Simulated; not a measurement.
# As3Cd4Si, PBE: a self-consistent calculation at fixed positions

Program: an electronic-structure code (development build), plane waves with its own PAW datasets. The cell is a crystal's, with a point defect. It was generated, and needn't be a real material.

## Input

Lengths are in Å, energies in eV and positions fractional. Keys for the starting density, mixing and convergence are left out.

```yaml
crystal:
  lattice:
    - [4.341789, 0.039592, -0.001791]
    - [-2.136606, 3.666759, -0.003534]
    - [-2.164395, 1.194979, 11.788494]
  atoms:
    - { symbol: As, position: [0.535379, 0.573989, 0.512682] }
    - { symbol: Cd, position: [0.114448, 0.907595, 0.26525] }
    - { symbol: Cd, position: [0.903858, 0.109153, 0.751546] }
    - { symbol: Cd, position: [0.282483, 0.719688, 0.905207] }
    - { symbol: Cd, position: [0.625712, 0.233122, 0.078806] }
    - { symbol: Si, position: [0.251345, 0.776603, 0.71773] }
    - { symbol: As, position: [0.81459, 0.262352, 0.30811] }
    - { symbol: As, position: [0.976381, 0.965006, 0.00398] }
kpoints:
  mp_grid: { grid: [5, 5, 2], shift: [0.0, 0.0, 0.0] }
magnetization:
  spin_polarized: false
scf:
  occupations: { method: fermi_dirac }
  lower_state_search: "off"
hamiltonian:
  pseudopotentials: { kind: paw }
  xc: pbe
basis:
  ecutwfc: 420
```

## Result

- Free energy: -48217.1942 eV per cell, -6027.1493 eV per atom (its zero depends on the PAW datasets)
- Energy extrapolated to zero smearing: -48217.1283 eV per cell
- Valence electrons: 129
- k-points at the start of the run: 26
- Spin: not polarised

Electrons near each atom are the smooth valence density's integral over a sphere (radii in Å: As 1.40, Cd 1.40, Si 1.40). The spheres may overlap, only waves up to 11 Å⁻¹ are summed, and the values aren't ionic charges.

| Atom | Electrons |
|---|---|
| As 1 | 13.42 |
| Cd 2 | 18.91 |
| Cd 3 | 18.95 |
| Cd 4 | 19.05 |
| Cd 5 | 18.89 |
| Si 6 | 3.51 |
| As 7 | 14.12 |
| As 8 | 14.24 |

Long-wave Fourier components of the smooth valence density, as its integral over the cell times exp(-iG·r), in electrons:

| h k l | d, Å | Re | Im |
|---|---|---|---|
| 0 0 1 | 11.789 | 25.5 | -7.42 |
| 0 0 2 | 5.894 | -5.11 | 10.3 |
| 0 0 3 | 3.930 | 13.8 | 4.70 |
| 1 0 0 | 3.749 | 15.0 | 7.44 |
| 1 -1 -1 | 3.691 | 15.7 | -13.6 |
| 1 0 -1 | 3.690 | 1.48 | -5.05 |
| 0 1 0 | 3.667 | 23.5 | -3.63 |
| 1 -1 0 | 3.632 | -7.67 | 1.57 |
| 0 1 1 | 3.607 | 9.01 | -3.84 |
| 1 0 1 | 3.466 | 13.2 | -6.63 |
| 1 -1 -2 | 3.421 | 23.6 | 6.89 |
| 0 1 -1 | 3.405 | 28.0 | 2.55 |
| 1 0 -2 | 3.330 | -48.2 | -12.6 |
| 1 -1 1 | 3.287 | -48.1 | 0.38 |

This state isn't known to be the ground state.
